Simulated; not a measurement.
# ThTi2O6, PBE +U: a self-consistent calculation at fixed positions

Program: an electronic-structure code (development build), plane waves with its own PAW datasets. The cell is strained, with displaced atoms. It was generated, and needn't be a real material.

## Input

Lengths are in Å, energies in eV and positions fractional. Keys for the starting density, mixing and convergence are left out.

```yaml
crystal:
  lattice:
    - [0.015449, 3.9834, -0.004252]
    - [5.105562, -1.971869, -0.044563]
    - [-1.514945, 1.99242, -6.280223]
  atoms:
    - { symbol: Th, position: [0.002116, 0.958923, 0.970978] }
    - { symbol: Ti, position: [0.87387, 0.27506, 0.602951] }
    - { symbol: Ti, position: [0.154052, 0.723494, 0.37268] }
    - { symbol: O, position: [0.984767, 0.620418, 0.677965] }
    - { symbol: O, position: [0.047045, 0.333124, 0.307217] }
    - { symbol: O, position: [0.707168, 0.198929, 0.866258] }
    - { symbol: O, position: [0.293427, 0.729823, 0.093591] }
    - { symbol: O, position: [0.275614, 0.186339, 0.632493] }
    - { symbol: O, position: [0.698456, 0.834247, 0.409496] }
kpoints:
  mp_grid: { grid: [5, 4, 3], shift: [0.0, 0.5, 0.5] }
magnetization:
  spin_polarized: true
scf:
  occupations: { method: fermi_dirac }
hamiltonian:
  pseudopotentials: { kind: paw }
  xc: pbe
  hubbard:
    projectors: all-electron-ortho-atomic
    sites:
      - { species: Ti, l: d, u_eff: 1.15 }
      - { species: O, l: p, u_eff: 4.97 }
    v: [{ species: [Ti, O], l: [d, p], v: 0.71, r_cut: 2.069 }]
basis:
  ecutwfc: 420
```

## Result

- Free energy: -21637.3614 eV per cell, -2404.1513 eV per atom (its zero depends on the PAW datasets)
- Energy extrapolated to zero smearing: -21637.3614 eV per cell
- Valence electrons: 72
- k-points at the start of the run: 30
- Spin: collinear, with every site's spin moment under 0.01 μB

Electrons near each atom are the smooth valence density's integral over a sphere (radii in Å: Th 1.40, Ti 1.40, O 0.95). The spheres may overlap, only waves up to 11 Å⁻¹ are summed, and the values aren't ionic charges.

| Atom | Electrons |
|---|---|
| Th 1 | 8.34 |
| Ti 2 | 12.20 |
| Ti 3 | 11.39 |
| O 4 | 5.90 |
| O 5 | 5.74 |
| O 6 | 5.78 |
| O 7 | 5.76 |
| O 8 | 5.73 |
| O 9 | 5.70 |

Long-wave Fourier components of the smooth valence density, as its integral over the cell times exp(-iG·r), in electrons:

| h k l | d, Å | Re | Im |
|---|---|---|---|
| 0 0 1 | 6.292 | -11.3 | 2.50 |
| 0 1 0 | 4.980 | 3.25 | 0.64 |
| 0 1 -1 | 4.424 | -8.72 | 0.88 |
| 1 0 0 | 3.640 | 20.2 | -2.12 |
| 1 -1 1 | 3.624 | 12.0 | -1.99 |
| 0 1 1 | 3.534 | 21.2 | 4.29 |
| 1 0 1 | 3.480 | -16.4 | -0.13 |
| 1 -1 0 | 3.460 | -15.1 | 4.35 |
| 0 0 2 | 3.146 | 1.99 | 1.06 |
| 0 1 -2 | 2.983 | 15.5 | -0.54 |
| 1 0 -1 | 2.900 | 2.05 | -1.85 |
| 1 -1 2 | 2.896 | 1.74 | 1.67 |
| 1 0 2 | 2.671 | -7.24 | 1.20 |
| 1 -1 -1 | 2.659 | -4.90 | -1.70 |

This state isn't known to be the ground state.
